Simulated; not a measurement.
# GaCu5, PBE: a self-consistent calculation at fixed positions

Program: an electronic-structure code (development build), plane waves with its own PAW datasets. The cell is a known structure type with other elements put in, at an estimated volume. It was generated, and needn't be a real material.

## Input

Lengths are in Å, energies in eV and positions fractional. Keys for the starting density, mixing and convergence are left out.

```yaml
crystal:
  lattice:
    - [0.0, 3.248772, 3.248772]
    - [3.248772, 0.0, 3.248772]
    - [3.248772, 3.248772, 0.0]
  atoms:
    - { symbol: Ga, position: [0.0, 0.0, 0.0] }
    - { symbol: Cu, position: [0.625, 0.625, 0.625] }
    - { symbol: Cu, position: [0.125, 0.625, 0.625] }
    - { symbol: Cu, position: [0.625, 0.625, 0.125] }
    - { symbol: Cu, position: [0.625, 0.125, 0.625] }
    - { symbol: Cu, position: [0.25, 0.25, 0.25] }
kpoints:
  mp_grid: { grid: [5, 5, 5], shift: [0.0, 0.0, 0.0] }
magnetization:
  spin_polarized: false
scf:
  occupations: { method: methfessel_paxton, width: 0.0175 }
  lower_state_search: "off"
hamiltonian:
  pseudopotentials: { kind: paw }
  xc: pbe
basis:
  ecutwfc: 420
```

## Result

- Free energy: -36907.5248 eV per cell, -6151.2541 eV per atom (its zero depends on the PAW datasets)
- Energy extrapolated to zero smearing: -36907.5247 eV per cell
- Valence electrons: 108
- k-points at the start of the run: 10
- Spin: not polarised

Electrons near each atom are the smooth valence density's integral over a sphere (radii in Å: Ga 1.40, Cu 1.40). The spheres may overlap, only waves up to 11 Å⁻¹ are summed, and the values aren't ionic charges.

| Atom | Electrons |
|---|---|
| Ga 1 | 12.23 |
| Cu 2 | 19.22 |
| Cu 3 | 19.22 |
| Cu 4 | 19.22 |
| Cu 5 | 19.22 |
| Cu 6 | 18.68 |

Long-wave Fourier components of the smooth valence density, as its integral over the cell times exp(-iG·r), in electrons:

| h k l | d, Å | Re | Im |
|---|---|---|---|
| 0 1 0 | 3.751 | -12.4 | 6.60 |
| 1 0 0 | 3.751 | -12.4 | 6.60 |
| 1 1 1 | 3.751 | -12.4 | -6.60 |
| 0 0 1 | 3.751 | -12.4 | 6.60 |
| 0 1 1 | 3.249 | -5.63 | 0.00 |
| 1 0 1 | 3.249 | -5.63 | 0.00 |
| 1 1 0 | 3.249 | -5.63 | 0.00 |
| 0 1 -1 | 2.297 | 20.3 | 0.00 |
| 1 0 -1 | 2.297 | 20.3 | 0.00 |
| 1 2 1 | 2.297 | 20.3 | 0.00 |
| 1 -1 0 | 2.297 | 20.3 | 0.00 |
| 2 1 1 | 2.297 | 20.3 | 0.00 |
| 1 1 2 | 2.297 | 20.3 | 0.00 |
| 0 2 1 | 1.959 | 22.5 | 26.9 |

This state isn't known to be the ground state.
